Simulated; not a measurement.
# Ir5Ga6Re, a composed functional: a self-consistent calculation at fixed positions

Program: an electronic-structure code (development build), plane waves with its own PAW datasets. The cell is a known structure type with other elements put in, at an estimated volume. It was generated, and needn't be a real material.

## Input

Lengths are in Å, energies in eV and positions fractional. Keys for the starting density, mixing and convergence are left out.

```yaml
crystal:
  lattice:
    - [2.92900048, 5.04638436, 0.0]
    - [2.92900048, -5.04638436, 0.0]
    - [2.01115556, 0.0, -5.45441858]
  atoms:
    - { symbol: Ir, position: [0.6686, 0.3314, 0.0] }
    - { symbol: Ir, position: [0.3314, 0.6686, 0.0] }
    - { symbol: Ir, position: [0.8238, 0.1762, 0.5] }
    - { symbol: Ir, position: [0.1762, 0.8238, 0.5] }
    - { symbol: Ga, position: [0.6184, 0.9228, 0.2361] }
    - { symbol: Ga, position: [0.0772, 0.3816, 0.7639] }
    - { symbol: Ga, position: [0.3816, 0.0772, 0.7639] }
    - { symbol: Ga, position: [0.9228, 0.6184, 0.2361] }
    - { symbol: Ga, position: [0.7756, 0.7756, 0.7723] }
    - { symbol: Ga, position: [0.2244, 0.2244, 0.2277] }
    - { symbol: Ir, position: [0.5, 0.5, 0.5] }
    - { symbol: Re, position: [0.0, 0.0, 0.0] }
kpoints:
  mp_grid: { grid: [4, 4, 4], shift: [0.5, 0.5, 0.0] }
magnetization:
  spin_polarized: false
scf:
  occupations: { method: fermi_dirac }
  lower_state_search: "off"
hamiltonian:
  pseudopotentials: { kind: paw }
  xc: { exchange: pbe, correlation: pbe }
basis:
  ecutwfc: 420
```

## Result

- Free energy: -93230.7913 eV per cell, -7769.2326 eV per atom (its zero depends on the PAW datasets)
- Energy extrapolated to zero smearing: -93230.6910 eV per cell
- Valence electrons: 178
- k-points at the start of the run: 22
- Spin: not polarised

Electrons near each atom are the smooth valence density's integral over a sphere (radii in Å: Ir 1.40, Ga 1.40, Re 1.40). The spheres may overlap, only waves up to 11 Å⁻¹ are summed, and the values aren't ionic charges.

| Atom | Electrons |
|---|---|
| Ir 1 | 16.31 |
| Ir 2 | 16.31 |
| Ir 3 | 16.26 |
| Ir 4 | 16.26 |
| Ga 5 | 13.34 |
| Ga 6 | 13.34 |
| Ga 7 | 13.34 |
| Ga 8 | 13.34 |
| Ga 9 | 13.18 |
| Ga 10 | 13.18 |
| Ir 11 | 16.27 |
| Re 12 | 15.05 |

Long-wave Fourier components of the smooth valence density, as its integral over the cell times exp(-iG·r), in electrons:

| h k l | d, Å | Re | Im |
|---|---|---|---|
| 0 0 1 | 5.454 | 5.25 | 0.00 |
| 1 -1 0 | 5.046 | 2.12 | 0.00 |
| 0 1 0 | 4.827 | 3.79 | 0.00 |
| 1 0 0 | 4.827 | 3.79 | 0.00 |
| 0 1 1 | 4.325 | 4.01 | 0.00 |
| 1 0 1 | 4.325 | 4.01 | 0.00 |
| 1 -1 1 | 3.704 | 1.73 | 0.00 |
| 1 -1 -1 | 3.704 | 1.73 | 0.00 |
| 0 1 -1 | 3.168 | -2.72 | 0.00 |
| 1 0 -1 | 3.168 | -2.72 | 0.00 |
| 1 1 1 | 2.888 | -3.42 | 0.00 |
| 1 -2 0 | 2.869 | -2.83 | 0.00 |
| 2 -1 0 | 2.869 | -2.83 | 0.00 |
| 0 1 2 | 2.761 | -8.84 | 0.00 |

This state isn't known to be the ground state.
